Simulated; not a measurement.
# Ag4Lu, a composed functional: a self-consistent calculation at fixed positions

Program: an electronic-structure code (development build), plane waves with its own PAW datasets. The cell is strained, with displaced atoms. It was generated, and needn't be a real material.

## Input

Lengths are in Å, energies in eV and positions fractional. Keys for the starting density, mixing and convergence are left out.

```yaml
crystal:
  lattice:
    - [-0.0284, -0.013707, 4.056814]
    - [3.319822, -3.311735, 2.016623]
    - [3.337203, 3.300715, -2.062176]
  atoms:
    - { symbol: Ag, position: [0.375658, 0.834531, 0.571384] }
    - { symbol: Ag, position: [0.216477, 0.377354, 0.798492] }
    - { symbol: Ag, position: [0.608485, 0.187439, 0.366189] }
    - { symbol: Ag, position: [0.796931, 0.601893, 0.179472] }
    - { symbol: Lu, position: [0.045447, 0.021451, 0.01226] }
kpoints:
  mp_grid: { grid: [5, 4, 4], shift: [0.0, 0.0, 0.0] }
magnetization:
  spin_polarized: false
scf:
  occupations: { method: gaussian, width: 0.0218 }
  lower_state_search: "off"
hamiltonian:
  pseudopotentials: { kind: paw }
  xc: { exchange: r2scan, correlation: pbe }
basis:
  ecutwfc: 500
```

## Result

- Free energy: -45155.9618 eV per cell, -9031.1924 eV per atom (its zero depends on the PAW datasets)
- Energy extrapolated to zero smearing: -45155.9615 eV per cell
- Valence electrons: 101
- k-points at the start of the run: 42
- Spin: not polarised

Electrons near each atom are the smooth valence density's integral over a sphere (radii in Å: Ag 1.40, Lu 1.40). The spheres may overlap, only waves up to 11 Å⁻¹ are summed, and the values aren't ionic charges.

| Atom | Electrons |
|---|---|
| Ag 1 | 18.21 |
| Ag 2 | 18.21 |
| Ag 3 | 18.29 |
| Ag 4 | 18.21 |
| Lu 5 | 23.07 |

Long-wave Fourier components of the smooth valence density, as its integral over the cell times exp(-iG·r), in electrons:

| h k l | d, Å | Re | Im |
|---|---|---|---|
| 0 1 0 | 4.694 | 10.7 | -5.37 |
| 0 0 1 | 4.678 | 7.52 | -5.76 |
| 1 0 -1 | 3.486 | 1.04 | -2.10 |
| 1 1 -1 | 3.466 | 2.47 | -1.83 |
| 1 0 0 | 3.445 | 4.03 | -6.53 |
| 1 1 0 | 3.443 | 1.54 | -8.23 |
| 0 1 1 | 3.328 | 2.43 | -5.76 |
| 0 1 -1 | 3.299 | -1.04 | -2.24 |
| 1 0 -2 | 2.413 | 6.01 | -1.86 |
| 1 -1 -1 | 2.410 | 55.2 | -6.29 |
| 1 1 -2 | 2.401 | 53.7 | -14.5 |
| 1 -1 0 | 2.391 | 4.54 | -5.50 |
| 1 2 -1 | 2.391 | 4.58 | -1.38 |
| 1 2 0 | 2.389 | 53.1 | -7.70 |

This state isn't known to be the ground state.
